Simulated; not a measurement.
# K2Al2Si2O8, LDA: a self-consistent calculation at fixed positions

Program: an electronic-structure code (development build), plane waves with its own PAW datasets. The cell is a slab in vacuum. It was generated, and needn't be a real material.

## Input

Lengths are in Å, energies in eV and positions fractional. Keys for the starting density, mixing and convergence are left out.

```yaml
crystal:
  lattice:
    - [8.589073, 0.0, 0.0]
    - [0.045666, 5.150885, 0.0]
    - [0.0, 0.0, 21.46183004]
  atoms:
    - { symbol: K, position: [0.250388, 0.355566, 0.52833101] }
    - { symbol: K, position: [0.755385, 0.327938, 0.52793021] }
    - { symbol: Al, position: [0.071798, 0.842132, 0.45722834] }
    - { symbol: Al, position: [0.563554, 0.855744, 0.60394803] }
    - { symbol: Si, position: [0.450752, 0.807859, 0.45713814] }
    - { symbol: Si, position: [0.943643, 0.810281, 0.59868518] }
    - { symbol: O, position: [0.248621, 0.859874, 0.45985503] }
    - { symbol: O, position: [0.741212, 0.846161, 0.5971918] }
    - { symbol: O, position: [0.984996, 0.944078, 0.52854706] }
    - { symbol: O, position: [0.496103, 0.110536, 0.44424833] }
    - { symbol: O, position: [0.002995, 0.490211, 0.43854685] }
    - { symbol: O, position: [0.498223, 0.724761, 0.52137038] }
    - { symbol: O, position: [0.002992, 0.021358, 0.39605197] }
    - { symbol: O, position: [0.48336, 0.613855, 0.39917694] }
kpoints:
  mp_grid: { grid: [2, 4, 1], shift: [0.5, 0.0, 0.0] }
magnetization:
  spin_polarized: false
scf:
  occupations: { method: fermi_dirac }
  lower_state_search: "off"
hamiltonian:
  pseudopotentials: { kind: paw }
  xc: lda
efield:
  axis: 3
  dipole_correction: true
basis:
  ecutwfc: 420
```

## Result

- Free energy: -9671.9253 eV per cell, -690.8518 eV per atom (its zero depends on the PAW datasets)
- Energy extrapolated to zero smearing: -9671.6631 eV per cell
- Valence electrons: 80
- k-points at the start of the run: 4
- Spin: not polarised

Electrons near each atom are the smooth valence density's integral over a sphere (radii in Å: K 1.40, Al 1.40, Si 1.40, O 0.95). The spheres may overlap, only waves up to 11 Å⁻¹ are summed, and the values aren't ionic charges.

| Atom | Electrons |
|---|---|
| K 1 | 7.81 |
| K 2 | 7.81 |
| Al 3 | 5.13 |
| Al 4 | 3.48 |
| Si 5 | 7.46 |
| Si 6 | 4.24 |
| O 7 | 5.87 |
| O 8 | 5.88 |
| O 9 | 5.77 |
| O 10 | 5.56 |
| O 11 | 5.33 |
| O 12 | 5.87 |
| O 13 | 5.36 |
| O 14 | 5.50 |

Long-wave Fourier components of the smooth valence density, as the integral over the cell of the density times exp(-iG·r), in electrons:

| h k l | d, Å | Re | Im |
|---|---|---|---|
| 0 0 1 | 21.462 | -72.5 | -2.63 |
| 0 0 2 | 10.731 | 53.1 | 4.69 |
| 1 0 0 | 8.589 | -0.19 | -0.49 |
| 1 0 1 | 7.974 | -6.62 | 2.03 |
| 1 0 -1 | 7.974 | 7.41 | 1.00 |
| 0 0 3 | 7.154 | -29.3 | -5.27 |
| 1 0 2 | 6.705 | 10.7 | -5.13 |
| 1 0 -2 | 6.705 | -12.6 | -2.87 |
| 1 0 3 | 5.497 | -11.2 | 8.33 |
| 1 0 -3 | 5.497 | 14.4 | 4.79 |
| 0 0 4 | 5.365 | 8.90 | 3.54 |
| 0 1 0 | 5.151 | 6.99 | 10.5 |
| 0 1 1 | 5.009 | -7.20 | -7.49 |
| 0 1 -1 | 5.009 | -4.17 | -9.28 |

This state isn't known to be the ground state.
